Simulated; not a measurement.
# SnAuMg, r2SCAN: a self-consistent calculation at fixed positions

Program: an electronic-structure code (development build), plane waves with its own PAW datasets. The cell matches entry 7209392 of the Crystallography Open Database, at 0.978 times its volume per atom.

## Input

Lengths are in Å, energies in eV and positions fractional. Keys for the starting density, mixing and convergence are left out.

```yaml
crystal:
  lattice:
    - [0.0, 3.18124829, 3.18124829]
    - [3.18124829, 0.0, 3.18124829]
    - [3.18124829, 3.18124829, 0.0]
  atoms:
    - { symbol: Sn, position: [0.0, 0.0, 0.0] }
    - { symbol: Au, position: [0.25, 0.25, 0.25] }
    - { symbol: Mg, position: [0.5, 0.5, 0.5] }
kpoints:
  mp_grid: { grid: [5, 5, 5], shift: [0.0, 0.0, 0.0] }
magnetization:
  spin_polarized: false
scf:
  occupations: { method: fermi_dirac, width: 0.0225 }
  lower_state_search: "off"
hamiltonian:
  pseudopotentials: { kind: paw }
  xc: r2scan
basis:
  ecutwfc: 500
```

## Result

- Free energy: -21130.0082 eV per cell, -7043.3361 eV per atom (its zero depends on the PAW datasets)
- Energy extrapolated to zero smearing: -21130.0064 eV per cell
- Valence electrons: 43
- k-points at the start of the run: 10
- Spin: not polarised

Electrons near each atom are the smooth valence density's integral over a sphere (radii in Å: Sn 1.40, Au 1.40, Mg 1.40). The spheres may overlap, only waves up to 11 Å⁻¹ are summed, and the values aren't ionic charges.

| Atom | Electrons |
|---|---|
| Sn 1 | 12.34 |
| Au 2 | 18.10 |
| Mg 3 | 8.98 |

Long-wave Fourier components of the smooth valence density, as its integral over the cell times exp(-iG·r), in electrons:

| h k l | d, Å | Re | Im |
|---|---|---|---|
| 0 1 0 | 3.673 | 1.83 | -13.7 |
| 1 0 0 | 3.673 | 1.83 | -13.7 |
| 0 0 1 | 3.673 | 1.83 | -13.7 |
| 1 1 1 | 3.673 | 1.83 | 13.7 |
| 0 1 1 | 3.181 | 3.48 | 0.00 |
| 1 0 1 | 3.181 | 3.48 | 0.00 |
| 1 1 0 | 3.181 | 3.48 | 0.00 |
| 0 1 -1 | 2.249 | 20.6 | 0.00 |
| 1 0 -1 | 2.249 | 20.6 | 0.00 |
| 1 -1 0 | 2.249 | 20.6 | 0.00 |
| 1 1 2 | 2.249 | 20.6 | 0.00 |
| 1 2 1 | 2.249 | 20.6 | 0.00 |
| 2 1 1 | 2.249 | 20.6 | 0.00 |
| 1 -1 1 | 1.918 | -0.68 | -6.43 |

This state isn't known to be the ground state.
